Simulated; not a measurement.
# RbZn4As3, a composed functional: a self-consistent calculation at fixed positions

Program: an electronic-structure code (development build), plane waves with its own PAW datasets. The cell is a slab in vacuum. It was generated, and needn't be a real material.

## Input

Lengths are in Å, energies in eV and positions fractional. Keys for the starting density, mixing and convergence are left out.

```yaml
crystal:
  lattice:
    - [10.407491, 0.0, 0.0]
    - [0.125105, -4.300823, 0.0]
    - [0.0, 0.0, 19.35663509]
  atoms:
    - { symbol: Rb, position: [0.508406, 0.9588, 0.45353592] }
    - { symbol: Zn, position: [0.169457, 0.518706, 0.43923464] }
    - { symbol: Zn, position: [0.161095, 0.059856, 0.54544585] }
    - { symbol: Zn, position: [0.825836, 0.508105, 0.45715648] }
    - { symbol: Zn, position: [0.85025, 0.031488, 0.56087409] }
    - { symbol: As, position: [0.297444, 0.541787, 0.54463238] }
    - { symbol: As, position: [0.732369, 0.551117, 0.55487977] }
    - { symbol: As, position: [0.021098, 0.039808, 0.43912591] }
kpoints:
  mp_grid: { grid: [2, 4, 1], shift: [0.5, 0.0, 0.0] }
magnetization:
  spin_polarized: false
scf:
  occupations: { method: methfessel_paxton, width: 0.0258 }
  lower_state_search: "off"
hamiltonian:
  pseudopotentials: { kind: paw }
  xc: { exchange: { rpbe: 0.31, pbe: 0.69 }, correlation: pbe }
efield:
  axis: 3
  dipole_correction: true
basis:
  ecutwfc: 420
```

## Result

- Free energy: -31124.8838 eV per cell, -3890.6105 eV per atom (its zero depends on the PAW datasets)
- Energy extrapolated to zero smearing: -31124.8838 eV per cell
- Valence electrons: 102
- k-points at the start of the run: 4
- Spin: not polarised

Electrons near each atom are the smooth valence density's integral over a sphere (radii in Å: Rb 1.40, Zn 1.40, As 1.40). The spheres may overlap, only waves up to 11 Å⁻¹ are summed, and the values aren't ionic charges.

| Atom | Electrons |
|---|---|
| Rb 1 | 7.44 |
| Zn 2 | 11.13 |
| Zn 3 | 11.14 |
| Zn 4 | 11.28 |
| Zn 5 | 11.08 |
| As 6 | 13.98 |
| As 7 | 14.23 |
| As 8 | 13.95 |

Long-wave Fourier components of the smooth valence density, as its integral over the cell times exp(-iG·r), in electrons:

| h k l | d, Å | Re | Im |
|---|---|---|---|
| 0 0 1 | 19.357 | -95.2 | 1.34 |
| 1 0 0 | 10.403 | 24.2 | -1.33 |
| 0 0 2 | 9.678 | 76.6 | -2.78 |
| 1 0 1 | 9.164 | -25.6 | -2.76 |
| 1 0 -1 | 9.164 | -18.9 | 5.59 |
| 1 0 2 | 7.086 | 22.4 | 5.80 |
| 1 0 -2 | 7.086 | 11.3 | -9.08 |
| 0 0 3 | 6.452 | -50.2 | 4.28 |
| 1 0 3 | 5.483 | -15.1 | -7.31 |
| 1 0 -3 | 5.483 | -3.45 | 11.1 |
| 2 0 0 | 5.202 | -23.7 | 0.59 |
| 2 0 1 | 5.023 | 18.0 | -13.2 |
| 2 0 -1 | 5.023 | 27.0 | 11.7 |
| 0 0 4 | 4.839 | 21.2 | -5.68 |

This state isn't known to be the ground state.
